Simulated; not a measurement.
# TiNi, PBE: a self-consistent calculation at fixed positions

Program: an electronic-structure code (development build), plane waves with its own PAW datasets. The cell is a known structure type with other elements put in, then strained and with its atoms displaced. It was generated, and needn't be a real material.

## Input

Lengths are in Å, energies in eV and positions fractional. Keys for the starting density, mixing and convergence are left out.

```yaml
crystal:
  lattice:
    - [3.026372, 0.003349, 0.072681]
    - [0.003349, 3.062959, 0.032727]
    - [0.072681, 0.032727, 2.906439]
  atoms:
    - { symbol: Ti, position: [0.479627, 0.504414, 0.491752] }
    - { symbol: Ni, position: [0.989087, 0.010252, 0.969194] }
kpoints:
  mp_grid: { grid: [6, 6, 6], shift: [0.5, 0.0, 0.0] }
magnetization:
  spin_polarized: false
scf:
  occupations: { method: fermi_dirac }
  lower_state_search: "off"
hamiltonian:
  pseudopotentials: { kind: paw }
  xc: pbe
basis:
  ecutwfc: 420
```

## Result

- Free energy: -8340.1241 eV per cell, -4170.0621 eV per atom (its zero depends on the PAW datasets)
- Energy extrapolated to zero smearing: -8340.0762 eV per cell
- Valence electrons: 30
- k-points at the start of the run: 108
- Spin: not polarised

Electrons near each atom are the smooth valence density's integral over a sphere (radii in Å: Ti 1.40, Ni 1.38). The spheres may overlap, only waves up to 11 Å⁻¹ are summed, and the values aren't ionic charges.

| Atom | Electrons |
|---|---|
| Ti 1 | 11.12 |
| Ni 2 | 17.85 |

Long-wave Fourier components of the smooth valence density, as its integral over the cell times exp(-iG·r), in electrons:

| h k l | d, Å | Re | Im |
|---|---|---|---|
| 0 1 0 | 3.062 | 6.33 | -0.69 |
| 1 0 0 | 3.024 | 6.37 | -0.01 |
| 0 0 1 | 2.903 | 6.10 | 2.23 |
| 1 1 0 | 2.153 | 16.3 | 0.57 |
| 1 -1 0 | 2.150 | 16.1 | 2.28 |
| 1 0 1 | 2.147 | 15.8 | 3.79 |
| 0 1 1 | 2.130 | 16.0 | 1.54 |
| 0 1 -1 | 2.084 | 15.4 | -3.15 |
| 1 0 -1 | 2.045 | 15.4 | -0.95 |
| 1 1 1 | 1.773 | 5.11 | 1.21 |
| 1 -1 1 | 1.744 | 4.79 | 2.12 |
| 1 -1 -1 | 1.712 | 5.14 | -0.94 |
| 1 1 -1 | 1.689 | 4.94 | -1.85 |
| 0 2 0 | 1.531 | 11.0 | -1.20 |

This state isn't known to be the ground state.
